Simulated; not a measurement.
# Cr2P2, PBE +U: a self-consistent calculation at fixed positions

Program: an electronic-structure code (development build), plane waves with its own PAW datasets. The cell is a known structure type with other elements put in, at an estimated volume. It was generated, and needn't be a real material.

## Input

Lengths are in Å, energies in eV and positions fractional. Keys for the starting density, mixing and convergence are left out.

```yaml
crystal:
  lattice:
    - [2.48113135, 2.48113135, 0.0]
    - [-2.48113135, 2.48113135, 0.0]
    - [0.0, 0.0, 4.9622627]
  atoms:
    - { symbol: Cr, position: [0.0, 0.0, 0.0], spin: 3.0 }
    - { symbol: Cr, position: [0.5, 0.5, 0.5], spin: 3.0 }
    - { symbol: P, position: [0.0, 0.0, 0.5] }
    - { symbol: P, position: [0.5, 0.5, 0.0] }
kpoints:
  mp_grid: { grid: [5, 5, 4], shift: [0.0, 0.0, 0.5] }
magnetization:
  spin_polarized: true
scf:
  occupations: { method: fermi_dirac }
hamiltonian:
  pseudopotentials: { kind: paw }
  xc: pbe
  hubbard:
    projectors: all-electron-ortho-atomic
    sites: [{ species: Cr, l: d, u_eff: 3.55 }]
basis:
  ecutwfc: 420
```

## Result

- Free energy: -8263.2590 eV per cell, -2065.8147 eV per atom (its zero depends on the PAW datasets)
- Energy extrapolated to zero smearing: -8263.2376 eV per cell
- Valence electrons: 38
- k-points at the start of the run: 12
- Spin: collinear
- Total spin moment of the cell: about 6.1 μB

Electrons near each atom are the smooth valence density's integral over a sphere (radii in Å: Cr 1.40, P 1.39). The spheres may overlap, only waves up to 11 Å⁻¹ are summed, and the values aren't ionic charges. The spin moments are the program's own, from other spheres that don't overlap.

| Atom | Electrons | Spin moment, μB |
|---|---|---|
| Cr 1 | 13.37 | 3.14 |
| Cr 2 | 13.37 | 3.14 |
| P 3 | 4.75 | -0.34 |
| P 4 | 4.75 | -0.34 |

Long-wave Fourier components of the smooth valence density, as the integral over the cell of the density times exp(-iG·r), in electrons:

| h k l | d, Å | Re | Im |
|---|---|---|---|
| 0 1 1 | 2.865 | 14.9 | 0.00 |
| 0 1 -1 | 2.865 | 14.9 | 0.00 |
| 1 0 1 | 2.865 | 14.9 | 0.00 |
| 1 0 -1 | 2.865 | 14.9 | 0.00 |
| 1 1 0 | 2.481 | 18.4 | 0.00 |
| 0 0 2 | 2.481 | 18.4 | 0.00 |
| 1 -1 0 | 2.481 | 18.4 | 0.00 |
| 0 2 0 | 1.754 | 11.4 | 0.00 |
| 1 1 2 | 1.754 | 11.4 | 0.00 |
| 1 1 -2 | 1.754 | 11.4 | 0.00 |
| 1 -1 2 | 1.754 | 11.4 | 0.00 |
| 1 -1 -2 | 1.754 | 11.4 | 0.00 |
| 2 0 0 | 1.754 | 11.4 | 0.00 |
| 0 1 3 | 1.496 | 9.44 | 0.00 |

This state isn't known to be the ground state.
